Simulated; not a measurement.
# Pt4Dy2, a composed functional +U: a self-consistent calculation at fixed positions

Program: an electronic-structure code (development build), plane waves with its own PAW datasets. The cell is a slab in vacuum. It was generated, and needn't be a real material.

## Input

Lengths are in Å, energies in eV and positions fractional. Keys for the starting density, mixing and convergence are left out.

```yaml
crystal:
  lattice:
    - [5.480863, 0.0, 0.0]
    - [-2.680903, 4.632152, 0.0]
    - [0.0, 0.0, 16.762594]
  atoms:
    - { symbol: Pt, position: [0.803623, 0.677058, 0.05199] }
    - { symbol: Pt, position: [0.303119, 0.681071, 0.050411] }
    - { symbol: Pt, position: [0.141839, 0.839018, 0.186682] }
    - { symbol: Pt, position: [0.300972, 0.18642, 0.049187] }
    - { symbol: Dy, position: [0.791214, 0.176318, 0.144468], spin: 5.0 }
    - { symbol: Dy, position: [0.457405, 0.502075, 0.213367], spin: 5.0 }
kpoints:
  mp_grid: { grid: [4, 4, 1], shift: [0.5, 0.0, 0.0] }
magnetization:
  spin_polarized: true
scf:
  occupations: { method: gaussian, width: 0.0607 }
hamiltonian:
  pseudopotentials: { kind: paw }
  xc: { exchange: r2scan, correlation: pbe }
  hubbard:
    projectors: all-electron-ortho-atomic
    sites: [{ species: Dy, l: f, u_eff: 3.4 }]
basis:
  ecutwfc: 500
```

## Result

- Free energy: -71372.3339 eV per cell, -11895.3890 eV per atom (its zero depends on the PAW datasets)
- Energy extrapolated to zero smearing: -71372.3268 eV per cell
- Valence electrons: 112
- k-points at the start of the run: 8
- Spin: collinear
- Total spin moment of the cell: about 9.8 μB

Electrons near each atom are the smooth valence density's integral over a sphere (radii in Å: Pt 1.40, Dy 1.40). The spheres may overlap, only waves up to 11 Å⁻¹ are summed, and the values aren't ionic charges. The spin moments are the program's own, from other spheres that don't overlap.

| Atom | Electrons | Spin moment, μB |
|---|---|---|
| Pt 1 | 16.98 | -0.04 |
| Pt 2 | 17.00 | -0.04 |
| Pt 3 | 16.93 | -0.12 |
| Pt 4 | 16.99 | -0.04 |
| Dy 5 | 17.61 | 5.08 |
| Dy 6 | 17.70 | 4.73 |

Long-wave Fourier components of the smooth valence density, as its integral over the cell times exp(-iG·r), in electrons:

| h k l | d, Å | Re | Im |
|---|---|---|---|
| 0 0 1 | 16.763 | 73.9 | -67.3 |
| 0 0 2 | 8.381 | 7.80 | -68.0 |
| 0 0 3 | 5.588 | -13.9 | -25.9 |
| 1 0 0 | 4.744 | -6.54 | -14.2 |
| 1 -1 0 | 4.691 | 9.12 | -8.88 |
| 0 1 0 | 4.632 | -7.77 | 11.2 |
| 1 0 1 | 4.564 | -8.47 | -4.54 |
| 1 0 -1 | 4.564 | 4.67 | -13.4 |
| 1 -1 1 | 4.517 | 1.07 | -11.3 |
| 1 -1 -1 | 4.517 | 7.76 | -2.74 |
| 0 1 1 | 4.465 | 1.83 | 12.7 |
| 0 1 -1 | 4.465 | -7.46 | 3.15 |
| 0 0 4 | 4.191 | 7.61 | -6.46 |
| 1 0 2 | 4.128 | -0.32 | -3.89 |

A later search on this cell and these settings reached a lower state, so the state above isn't the ground state. An open f shell has many self-consistent states, and a run often ends in a higher one.
